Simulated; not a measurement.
# FeO3Sr, r2SCAN: a self-consistent calculation at fixed positions

Program: an electronic-structure code (development build), plane waves with its own PAW datasets. The cell is a known structure type with other elements put in, at an estimated volume. It was generated, and needn't be a real material.

## Input

Lengths are in Å, energies in eV and positions fractional. Keys for the starting density, mixing and convergence are left out.

```yaml
crystal:
  lattice:
    - [3.91206949, 0.0, 0.0]
    - [0.0, 3.91206949, 0.0]
    - [0.0, 0.0, 3.91206949]
  atoms:
    - { symbol: Fe, position: [0.0, 0.0, 0.0], spin: 4.0 }
    - { symbol: O, position: [0.5, 0.0, 0.0] }
    - { symbol: O, position: [0.0, 0.5, 0.0] }
    - { symbol: O, position: [0.0, 0.0, 0.5] }
    - { symbol: Sr, position: [0.5, 0.5, 0.5] }
kpoints:
  mp_grid: { grid: [5, 5, 5], shift: [0.0, 0.0, 0.0] }
magnetization:
  spin_polarized: true
scf:
  occupations: { method: fermi_dirac }
hamiltonian:
  pseudopotentials: { kind: paw }
  xc: r2scan
basis:
  ecutwfc: 500
```

## Result

- Free energy: -9750.2273 eV per cell, -1950.0455 eV per atom (its zero depends on the PAW datasets)
- Energy extrapolated to zero smearing: -9750.2075 eV per cell
- Valence electrons: 44
- k-points at the start of the run: 10
- Spin: collinear
- Total spin moment of the cell: about 4.0 μB

Electrons near each atom are the smooth valence density's integral over a sphere (radii in Å: Fe 1.40, O 0.95, Sr 1.40). The spheres may overlap, only waves up to 11 Å⁻¹ are summed, and the values aren't ionic charges. The spin moments are the program's own, from other spheres that don't overlap.

| Atom | Electrons | Spin moment, μB |
|---|---|---|
| Fe 1 | 16.24 | 3.30 |
| O 2 | 5.68 | 0.13 |
| O 3 | 5.68 | 0.13 |
| O 4 | 5.68 | 0.13 |
| Sr 5 | 8.02 | 0.00 |

Long-wave Fourier components of the smooth valence density, as its integral over the cell times exp(-iG·r), in electrons:

| h k l | d, Å | Re | Im |
|---|---|---|---|
| 0 0 1 | 3.912 | 11.7 | 0.00 |
| 0 1 0 | 3.912 | 11.7 | 0.00 |
| 1 0 0 | 3.912 | 11.7 | 0.00 |
| 0 1 1 | 2.766 | 10.5 | 0.00 |
| 0 1 -1 | 2.766 | 10.5 | 0.00 |
| 1 0 1 | 2.766 | 10.5 | 0.00 |
| 1 0 -1 | 2.766 | 10.5 | 0.00 |
| 1 1 0 | 2.766 | 10.5 | 0.00 |
| 1 -1 0 | 2.766 | 10.5 | 0.00 |
| 1 1 1 | 2.259 | -4.37 | 0.00 |
| 1 1 -1 | 2.259 | -4.37 | 0.00 |
| 1 -1 1 | 2.259 | -4.37 | 0.00 |
| 1 -1 -1 | 2.259 | -4.37 | 0.00 |
| 0 0 2 | 1.956 | 19.1 | 0.00 |

This state isn't known to be the ground state.
